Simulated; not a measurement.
# Na, PBE: a self-consistent calculation at fixed positions

Program: an electronic-structure code (development build), plane waves with its own PAW datasets. The system is an isolated atom, molecule or cluster in a periodic box.

## Input

Lengths are in Å, energies in eV and positions fractional. Keys for the starting density, mixing and convergence are left out.

```yaml
crystal:
  lattice:
    - [5.807839, 0.0, 0.0]
    - [0.0, 7.599307, 0.0]
    - [0.0, 0.0, 5.996282]
  atoms:
    - { symbol: Na, position: [0.300276, 0.731986, 0.040909] }
kpoints:
  mp_grid: { grid: [1, 1, 1], shift: [0.0, 0.0, 0.0] }
magnetization:
  spin_polarized: false
scf:
  occupations: { method: fermi_dirac }
  lower_state_search: "off"
hamiltonian:
  pseudopotentials: { kind: paw }
  xc: pbe
basis:
  ecutwfc: 420
```

## Result

- Free energy: -1485.9170 eV per cell, -1485.9170 eV per atom (its zero depends on the PAW datasets)
- Energy extrapolated to zero smearing: -1485.8477 eV per cell
- Valence electrons: 9
- k-points at the start of the run: 1
- Spin: not polarised

Electrons near each atom are the smooth valence density's integral over a sphere (radii in Å: Na 1.40). The spheres may overlap, only waves up to 11 Å⁻¹ are summed, and the values aren't ionic charges.

| Atom | Electrons |
|---|---|
| Na 1 | 8.11 |

Long-wave Fourier components of the smooth valence density, as its integral over the cell times exp(-iG·r), in electrons:

| h k l | d, Å | Re | Im |
|---|---|---|---|
| 0 1 0 | 7.599 | -0.93 | 8.20 |
| 0 0 1 | 5.996 | 7.61 | -2.00 |
| 1 0 0 | 5.808 | -2.43 | -7.43 |
| 0 1 1 | 4.707 | 1.08 | 7.46 |
| 0 1 -1 | 4.707 | -2.73 | 7.03 |
| 1 1 0 | 4.614 | 7.35 | -1.51 |
| 1 -1 0 | 4.614 | -6.82 | 3.12 |
| 1 0 1 | 4.172 | -3.97 | -6.15 |
| 1 0 -1 | 4.172 | -0.43 | -7.31 |
| 0 2 0 | 3.800 | -7.03 | -1.62 |
| 1 1 1 | 3.657 | 6.35 | -3.15 |
| 1 1 -1 | 3.657 | 7.08 | 0.39 |
| 1 -1 1 | 3.657 | -5.48 | 4.49 |
| 1 -1 -1 | 3.657 | -6.98 | 1.21 |

This state isn't known to be the ground state.
